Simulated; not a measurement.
# LiB2Os3, PBE: a self-consistent calculation at fixed positions

Program: an electronic-structure code (development build), plane waves with its own PAW datasets. The cell is a known structure type with other elements put in, at an estimated volume. It was generated, and needn't be a real material.

## Input

Lengths are in Å, energies in eV and positions fractional. Keys for the starting density, mixing and convergence are left out.

```yaml
crystal:
  lattice:
    - [5.308473, 0.0, 0.0]
    - [-2.654236, 4.597274, 0.0]
    - [0.0, 0.0, 2.860405]
  atoms:
    - { symbol: Li, position: [0.0, 0.0, 0.0] }
    - { symbol: B, position: [0.3333, 0.6667, 0.0] }
    - { symbol: B, position: [0.6666, 0.3333, 0.0] }
    - { symbol: Os, position: [0.5, 0.0, 0.5] }
    - { symbol: Os, position: [0.5, 0.5, 0.5] }
    - { symbol: Os, position: [0.0, 0.5, 0.5] }
kpoints:
  mp_grid: { grid: [4, 4, 6], shift: [0.0, 0.0, 0.5] }
magnetization:
  spin_polarized: false
scf:
  occupations: { method: fermi_dirac, width: 0.0281 }
  lower_state_search: "off"
hamiltonian:
  pseudopotentials: { kind: paw }
  xc: pbe
basis:
  ecutwfc: 420
```

## Result

- Free energy: -34668.1739 eV per cell, -5778.0290 eV per atom (its zero depends on the PAW datasets)
- Energy extrapolated to zero smearing: -34668.1634 eV per cell
- Valence electrons: 57
- k-points at the start of the run: 21
- Spin: not polarised

Electrons near each atom are the smooth valence density's integral over a sphere (radii in Å: Li 1.40, B 1.15, Os 1.40). The spheres may overlap, only waves up to 11 Å⁻¹ are summed, and the values aren't ionic charges.

| Atom | Electrons |
|---|---|
| Li 1 | 2.76 |
| B 2 | 3.83 |
| B 3 | 3.83 |
| Os 4 | 15.47 |
| Os 5 | 15.47 |
| Os 6 | 15.47 |

Long-wave Fourier components of the smooth valence density, as its integral over the cell times exp(-iG·r), in electrons:

| h k l | d, Å | Re | Im |
|---|---|---|---|
| 0 1 0 | 4.597 | -12.2 | 0.00 |
| 1 -1 0 | 4.597 | -12.2 | 0.00 |
| 1 0 0 | 4.597 | -12.2 | 0.00 |
| 0 0 1 | 2.860 | -21.3 | 0.00 |
| 1 1 0 | 2.654 | -3.97 | 0.00 |
| 1 -2 0 | 2.654 | -3.97 | 0.00 |
| 2 -1 0 | 2.654 | -3.97 | 0.00 |
| 0 1 1 | 2.429 | 7.66 | 0.00 |
| 0 1 -1 | 2.429 | 7.66 | 0.00 |
| 1 -1 1 | 2.429 | 7.66 | 0.00 |
| 1 -1 -1 | 2.429 | 7.66 | 0.00 |
| 1 0 1 | 2.429 | 7.66 | 0.00 |
| 1 0 -1 | 2.429 | 7.66 | 0.00 |
| 0 2 0 | 2.299 | 20.1 | 0.00 |

This state isn't known to be the ground state.
